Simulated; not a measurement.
# B2Sn5Na6, r2SCAN: a self-consistent calculation at fixed positions

Program: an electronic-structure code (development build), plane waves with its own PAW datasets. The cell is a known structure type with other elements put in, at an estimated volume. It was generated, and needn't be a real material.

## Input

Lengths are in Å, energies in eV and positions fractional. Keys for the starting density, mixing and convergence are left out.

```yaml
crystal:
  lattice:
    - [3.549614, 6.148106, 0.0]
    - [-3.549614, 6.148106, 0.0]
    - [0.0, 0.0, 6.042366]
  atoms:
    - { symbol: B, position: [0.0, 0.0, 0.5] }
    - { symbol: Sn, position: [0.0, 0.5982, 0.0] }
    - { symbol: Sn, position: [0.5982, 0.4018, 0.0] }
    - { symbol: Sn, position: [0.4018, 0.0, 0.0] }
    - { symbol: B, position: [0.0, 0.0, 0.0] }
    - { symbol: Sn, position: [0.3333, 0.3334, 0.5] }
    - { symbol: Sn, position: [0.6667, 0.6666, 0.5] }
    - { symbol: Na, position: [0.2551, 0.7449, 0.2542] }
    - { symbol: Na, position: [0.7449, 0.0, 0.7458] }
    - { symbol: Na, position: [0.0, 0.2551, 0.2542] }
    - { symbol: Na, position: [0.2551, 0.7449, 0.7458] }
    - { symbol: Na, position: [0.7449, 0.0, 0.2542] }
    - { symbol: Na, position: [0.0, 0.2551, 0.7458] }
kpoints:
  mp_grid: { grid: [3, 3, 3], shift: [0.0, 0.0, 0.0] }
magnetization:
  spin_polarized: false
scf:
  occupations: { method: fermi_dirac, width: 0.0107 }
  lower_state_search: "off"
hamiltonian:
  pseudopotentials: { kind: paw }
  xc: r2scan
basis:
  ecutwfc: 500
```

## Result

- Free energy: -39427.0345 eV per cell, -3032.8488 eV per atom (its zero depends on the PAW datasets)
- Energy extrapolated to zero smearing: -39427.0303 eV per cell
- Valence electrons: 130
- k-points at the start of the run: 8
- Spin: not polarised

Electrons near each atom are the smooth valence density's integral over a sphere (radii in Å: B 1.15, Sn 1.40, Na 1.40). The spheres may overlap, only waves up to 11 Å⁻¹ are summed, and the values aren't ionic charges.

| Atom | Electrons |
|---|---|
| B 1 | 2.35 |
| Sn 2 | 12.20 |
| Sn 3 | 12.20 |
| Sn 4 | 12.20 |
| B 5 | 2.43 |
| Sn 6 | 12.09 |
| Sn 7 | 12.09 |
| Na 8 | 8.65 |
| Na 9 | 8.64 |
| Na 10 | 8.65 |
| Na 11 | 8.65 |
| Na 12 | 8.64 |
| Na 13 | 8.65 |

Long-wave Fourier components of the smooth valence density, as its integral over the cell times exp(-iG·r), in electrons:

| h k l | d, Å | Re | Im |
|---|---|---|---|
| 0 1 0 | 6.148 | 0.79 | 0.00 |
| 1 0 0 | 6.148 | 0.80 | 0.00 |
| 1 1 0 | 6.148 | 0.80 | 0.00 |
| 0 0 1 | 6.042 | 10.7 | 0.00 |
| 0 1 1 | 4.309 | 3.47 | 0.00 |
| 0 1 -1 | 4.309 | 3.47 | 0.00 |
| 1 0 1 | 4.309 | 3.46 | 0.00 |
| 1 0 -1 | 4.309 | 3.46 | 0.00 |
| 1 1 1 | 4.309 | 3.46 | 0.00 |
| 1 1 -1 | 4.309 | 3.46 | 0.00 |
| 1 2 0 | 3.550 | -5.09 | 9.66 |
| 1 -1 0 | 3.550 | -5.09 | 9.66 |
| 2 1 0 | 3.550 | -5.09 | -9.66 |
| 0 2 0 | 3.074 | -4.88 | 0.00 |

This state isn't known to be the ground state.
